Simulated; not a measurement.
# Pb4Si4Pd6, r2SCAN: a self-consistent calculation at fixed positions

Program: an electronic-structure code (development build), plane waves with its own PAW datasets. The cell is a known structure type with other elements put in, at an estimated volume. It was generated, and needn't be a real material.

## Input

Lengths are in Å, energies in eV and positions fractional. Keys for the starting density, mixing and convergence are left out.

```yaml
crystal:
  lattice:
    - [7.953582, 0.0, 0.0]
    - [0.0, 5.492402, 0.0]
    - [0.0, 0.0, 5.84314]
  atoms:
    - { symbol: Pb, position: [0.25, 0.75, 0.8069] }
    - { symbol: Pb, position: [0.75, 0.25, 0.1931] }
    - { symbol: Pb, position: [0.25, 0.25, 0.2571] }
    - { symbol: Pb, position: [0.75, 0.75, 0.7429] }
    - { symbol: Si, position: [0.9558, 0.25, 0.6656] }
    - { symbol: Si, position: [0.5442, 0.25, 0.6656] }
    - { symbol: Si, position: [0.4558, 0.75, 0.3344] }
    - { symbol: Si, position: [0.0442, 0.75, 0.3344] }
    - { symbol: Pd, position: [0.25, 0.25, 0.7826] }
    - { symbol: Pd, position: [0.75, 0.75, 0.2174] }
    - { symbol: Pd, position: [0.0, 0.0, 0.0] }
    - { symbol: Pd, position: [0.5, 0.5, 0.0] }
    - { symbol: Pd, position: [0.5, 0.0, 0.0] }
    - { symbol: Pd, position: [0.0, 0.5, 0.0] }
kpoints:
  mp_grid: { grid: [3, 4, 3], shift: [0.0, 0.5, 0.5] }
magnetization:
  spin_polarized: false
scf:
  occupations: { method: methfessel_paxton, width: 0.1459 }
  lower_state_search: "off"
hamiltonian:
  pseudopotentials: { kind: paw }
  xc: r2scan
basis:
  ecutwfc: 500
```

## Result

- Free energy: -92153.2022 eV per cell, -6582.3716 eV per atom (its zero depends on the PAW datasets)
- Energy extrapolated to zero smearing: -92153.2036 eV per cell
- Valence electrons: 180
- k-points at the start of the run: 8
- Spin: not polarised

Electrons near each atom are the smooth valence density's integral over a sphere (radii in Å: Pb 1.40, Si 1.40, Pd 1.40). The spheres may overlap, only waves up to 11 Å⁻¹ are summed, and the values aren't ionic charges.

| Atom | Electrons |
|---|---|
| Pb 1 | 12.22 |
| Pb 2 | 12.22 |
| Pb 3 | 12.08 |
| Pb 4 | 12.08 |
| Si 5 | 3.30 |
| Si 6 | 3.30 |
| Si 7 | 3.30 |
| Si 8 | 3.30 |
| Pd 9 | 17.65 |
| Pd 10 | 17.65 |
| Pd 11 | 17.74 |
| Pd 12 | 17.74 |
| Pd 13 | 17.74 |
| Pd 14 | 17.74 |

Long-wave Fourier components of the smooth valence density, as its integral over the cell times exp(-iG·r), in electrons:

| h k l | d, Å | Re | Im |
|---|---|---|---|
| 0 0 1 | 5.843 | 71.3 | 0.00 |
| 1 0 1 | 4.709 | 25.7 | 0.00 |
| 1 0 -1 | 4.709 | -25.7 | 0.00 |
| 1 1 0 | 4.519 | -27.0 | 0.00 |
| 1 -1 0 | 4.519 | 27.0 | 0.00 |
| 0 1 1 | 4.002 | -3.01 | 0.00 |
| 0 1 -1 | 4.002 | 3.01 | 0.00 |
| 2 0 0 | 3.977 | -3.65 | 0.00 |
| 1 1 1 | 3.575 | 0.68 | 0.00 |
| 1 1 -1 | 3.575 | 0.68 | 0.00 |
| 1 -1 1 | 3.575 | -0.68 | 0.00 |
| 1 -1 -1 | 3.575 | -0.68 | 0.00 |
| 2 0 1 | 3.288 | 37.7 | 0.00 |
| 2 0 -1 | 3.288 | 37.7 | 0.00 |

This state isn't known to be the ground state.
